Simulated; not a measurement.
# K2HgO2, revPBE: a self-consistent calculation at fixed positions

Program: an electronic-structure code (development build), plane waves with its own PAW datasets. The cell matches entry 1537420 of the Crystallography Open Database, at 1.020 times its volume per atom.

## Input

Lengths are in Å, energies in eV and positions fractional. Keys for the starting density, mixing and convergence are left out.

```yaml
crystal:
  lattice:
    - [0.0, 3.953774, 0.0]
    - [3.953774, 0.0, 0.0]
    - [1.976887, 1.976887, -6.985538]
  atoms:
    - { symbol: K, position: [0.331, 0.331, 0.338] }
    - { symbol: K, position: [0.669, 0.669, 0.662] }
    - { symbol: Hg, position: [0.0, 0.0, 0.0] }
    - { symbol: O, position: [0.141, 0.141, 0.718] }
    - { symbol: O, position: [0.859, 0.859, 0.282] }
kpoints:
  mp_grid: { grid: [5, 5, 3], shift: [0.5, 0.5, 0.0] }
magnetization:
  spin_polarized: false
scf:
  occupations: { method: fermi_dirac, width: 0.0359 }
  lower_state_search: "off"
hamiltonian:
  pseudopotentials: { kind: paw }
  xc: revpbe
basis:
  ecutwfc: 420
```

## Result

- Free energy: -18043.4390 eV per cell, -3608.6878 eV per atom (its zero depends on the PAW datasets)
- Energy extrapolated to zero smearing: -18043.4390 eV per cell
- Valence electrons: 50
- k-points at the start of the run: 24
- Spin: not polarised

Electrons near each atom are the smooth valence density's integral over a sphere (radii in Å: K 1.40, Hg 1.40, O 0.95). The spheres may overlap, only waves up to 11 Å⁻¹ are summed, and the values aren't ionic charges.

| Atom | Electrons |
|---|---|
| K 1 | 7.88 |
| K 2 | 7.88 |
| Hg 3 | 18.89 |
| O 4 | 5.60 |
| O 5 | 5.60 |

Long-wave Fourier components of the smooth valence density, as its integral over the cell times exp(-iG·r), in electrons:

| h k l | d, Å | Re | Im |
|---|---|---|---|
| 0 0 1 | 6.986 | 7.46 | 0.00 |
| 0 1 0 | 3.804 | 15.3 | 0.00 |
| 0 1 1 | 3.804 | 15.3 | 0.00 |
| 1 0 0 | 3.804 | 15.3 | 0.00 |
| 1 0 1 | 3.804 | 15.3 | 0.00 |
| 0 0 2 | 3.493 | -0.61 | 0.00 |
| 0 1 2 | 3.014 | 14.6 | 0.00 |
| 0 1 -1 | 3.014 | 14.6 | 0.00 |
| 1 0 2 | 3.014 | 14.6 | 0.00 |
| 1 0 -1 | 3.014 | 14.6 | 0.00 |
| 1 1 1 | 2.796 | 29.7 | 0.00 |
| 1 -1 0 | 2.796 | 29.7 | 0.00 |
| 1 1 0 | 2.596 | 4.61 | 0.00 |
| 1 1 2 | 2.596 | 4.61 | 0.00 |

This state isn't known to be the ground state.
